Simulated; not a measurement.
# TeO5H9, a composed functional: a self-consistent calculation at fixed positions

Program: an electronic-structure code (development build), plane waves with its own PAW datasets. The system is an isolated atom, molecule or cluster in a periodic box.

## Input

Lengths are in Å, energies in eV and positions fractional. Keys for the starting density, mixing and convergence are left out.

```yaml
crystal:
  lattice:
    - [14.86986, 0.0, 0.0]
    - [0.0, 15.019388, 0.0]
    - [0.0, 0.0, 14.685262]
  atoms:
    - { symbol: Te, position: [0.49289908, 0.49508263, 0.536216972] }
    - { symbol: O, position: [0.490956304, 0.539028793, 0.415977682] }
    - { symbol: H, position: [0.492602451, 0.606665358, 0.39624786] }
    - { symbol: H, position: [0.481331539, 0.509739732, 0.354813089] }
    - { symbol: O, position: [0.38524772, 0.473908875, 0.605539809] }
    - { symbol: H, position: [0.355184838, 0.51808072, 0.645186911] }
    - { symbol: H, position: [0.35040834, 0.421554412, 0.606054749] }
    - { symbol: O, position: [0.60796735, 0.462780546, 0.586501769] }
    - { symbol: H, position: [0.64959166, 0.500517448, 0.622286431] }
    - { symbol: H, position: [0.640139043, 0.405996459, 0.582999743] }
    - { symbol: O, position: [0.507216034, 0.613554845, 0.584413624] }
    - { symbol: H, position: [0.458610773, 0.653080211, 0.606411292] }
    - { symbol: H, position: [0.559898238, 0.643418402, 0.599595941] }
    - { symbol: O, position: [0.48390827, 0.368364001, 0.481500363] }
    - { symbol: H, position: [0.425212037, 0.346919789, 0.473143645] }
kpoints:
  mp_grid: { grid: [1, 1, 1], shift: [0.0, 0.0, 0.0] }
magnetization:
  spin_polarized: true
scf:
  occupations: { method: cold, width: 0.1087 }
hamiltonian:
  pseudopotentials: { kind: paw }
  xc: { exchange: r2scan, correlation: pbesol }
basis:
  ecutwfc: 500
```

## Result

- Free energy: -9982.5624 eV per cell, -665.5042 eV per atom (its zero depends on the PAW datasets)
- Energy extrapolated to zero smearing: -9982.5624 eV per cell
- Valence electrons: 55
- k-points at the start of the run: 1
- Spin: collinear
- Total spin moment of the cell: about -3.0 μB

Electrons near each atom are the smooth valence density's integral over a sphere (radii in Å: Te 1.40, O 0.95, H 0.66). The spheres may overlap, only waves up to 11 Å⁻¹ are summed, and the values aren't ionic charges. The spin moments are the program's own, from other spheres that don't overlap.

| Atom | Electrons | Spin moment, μB |
|---|---|---|
| Te 1 | 15.06 | -0.11 |
| O 2 | 6.06 | -0.05 |
| H 3 | 0.83 | -0.02 |
| H 4 | 0.92 | -0.01 |
| O 5 | 6.17 | -0.05 |
| H 6 | 0.97 | -0.01 |
| H 7 | 1.11 | -0.01 |
| O 8 | 6.13 | -0.05 |
| H 9 | 0.98 | -0.01 |
| H 10 | 1.00 | -0.01 |
| O 11 | 6.19 | -0.04 |
| H 12 | 0.97 | -0.01 |
| H 13 | 1.14 | -0.01 |
| O 14 | 5.90 | -0.03 |
| H 15 | 1.14 | 0.00 |

Long-wave Fourier components of the smooth valence density, as its integral over the cell times exp(-iG·r), in electrons:

| h k l | d, Å | Re | Im |
|---|---|---|---|
| 0 1 0 | 15.019 | -48.3 | -1.14 |
| 1 0 0 | 14.870 | -49.3 | -2.04 |
| 0 0 1 | 14.685 | -47.6 | 11.6 |
| 1 1 0 | 10.567 | 42.6 | 2.21 |
| 1 -1 0 | 10.567 | 43.5 | 1.33 |
| 0 1 1 | 10.500 | 41.1 | -8.56 |
| 0 1 -1 | 10.500 | 42.4 | 12.3 |
| 1 0 1 | 10.449 | 43.3 | -7.33 |
| 1 0 -1 | 10.449 | 42.9 | 10.3 |
| 1 1 1 | 8.577 | -36.6 | 5.38 |
| 1 1 -1 | 8.577 | -37.8 | -10.3 |
| 1 -1 1 | 8.577 | -39.4 | 7.78 |
| 1 -1 -1 | 8.577 | -36.8 | -7.77 |
| 0 2 0 | 7.510 | 32.8 | 2.06 |

This state isn't known to be the ground state.
